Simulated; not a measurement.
# Si4CaBaO8, r2SCAN: a self-consistent calculation at fixed positions

Program: an electronic-structure code (development build), plane waves with its own PAW datasets. The cell is a known structure type with other elements put in, at an estimated volume. It was generated, and needn't be a real material.

## Input

Lengths are in Å, energies in eV and positions fractional. Keys for the starting density, mixing and convergence are left out.

```yaml
crystal:
  lattice:
    - [0.0, 0.0, 5.042246]
    - [4.031794, -4.498258, 2.521123]
    - [4.031794, 4.498258, -2.521123]
  atoms:
    - { symbol: Si, position: [0.6284, 0.1244, 0.4588] }
    - { symbol: Si, position: [0.294, 0.8756, 0.5412] }
    - { symbol: Si, position: [0.6284, 0.5412, 0.8756] }
    - { symbol: Si, position: [0.294, 0.4588, 0.1244] }
    - { symbol: Ca, position: [0.9339, 0.5, 0.5] }
    - { symbol: Ba, position: [0.0, 0.0, 0.0] }
    - { symbol: O, position: [0.2746, 0.1245, 0.4633] }
    - { symbol: O, position: [0.9358, 0.8755, 0.5367] }
    - { symbol: O, position: [0.2746, 0.5367, 0.8755] }
    - { symbol: O, position: [0.9358, 0.4633, 0.1245] }
    - { symbol: O, position: [0.4086, 0.6704, 0.3296] }
    - { symbol: O, position: [0.7494, 0.3296, 0.6704] }
    - { symbol: O, position: [0.581, 0.1872, 0.1872] }
    - { symbol: O, position: [0.581, 0.8128, 0.8128] }
kpoints:
  mp_grid: { grid: [4, 3, 3], shift: [0.5, 0.5, 0.5] }
magnetization:
  spin_polarized: false
scf:
  occupations: { method: fermi_dirac }
  lower_state_search: "off"
hamiltonian:
  pseudopotentials: { kind: paw }
  xc: r2scan
basis:
  ecutwfc: 500
```

## Result

- Free energy: -14899.2511 eV per cell, -1064.2322 eV per atom (its zero depends on the PAW datasets)
- Energy extrapolated to zero smearing: -14899.1641 eV per cell
- Valence electrons: 84
- k-points at the start of the run: 12
- Spin: not polarised

Electrons near each atom are the smooth valence density's integral over a sphere (radii in Å: Si 1.40, Ca 1.40, Ba 1.40, O 0.95). The spheres may overlap, only waves up to 11 Å⁻¹ are summed, and the values aren't ionic charges.

| Atom | Electrons |
|---|---|
| Si 1 | 4.98 |
| Si 2 | 4.98 |
| Si 3 | 4.98 |
| Si 4 | 4.98 |
| Ca 5 | 8.56 |
| Ba 6 | 7.42 |
| O 7 | 5.82 |
| O 8 | 5.82 |
| O 9 | 5.82 |
| O 10 | 5.82 |
| O 11 | 5.85 |
| O 12 | 5.85 |
| O 13 | 5.78 |
| O 14 | 5.78 |

Long-wave Fourier components of the smooth valence density, as its integral over the cell times exp(-iG·r), in electrons:

| h k l | d, Å | Re | Im |
|---|---|---|---|
| 0 0 1 | 6.005 | -6.42 | 0.00 |
| 0 1 0 | 6.005 | -6.42 | 0.00 |
| 0 1 -1 | 4.498 | 2.79 | 0.00 |
| 1 0 0 | 4.399 | 2.90 | 3.17 |
| 1 1 -1 | 4.399 | 2.90 | 3.17 |
| 1 0 -1 | 4.275 | 2.10 | -1.93 |
| 1 1 0 | 4.275 | 2.10 | -1.93 |
| 0 1 1 | 4.032 | -8.33 | 0.00 |
| 1 0 1 | 3.099 | -7.42 | 0.07 |
| 1 1 -2 | 3.099 | -7.42 | 0.07 |
| 1 2 -1 | 3.099 | -7.42 | 0.07 |
| 1 -1 0 | 3.099 | -7.42 | 0.07 |
| 0 0 2 | 3.002 | 7.53 | 0.00 |
| 0 2 0 | 3.002 | 7.53 | 0.00 |

This state isn't known to be the ground state.
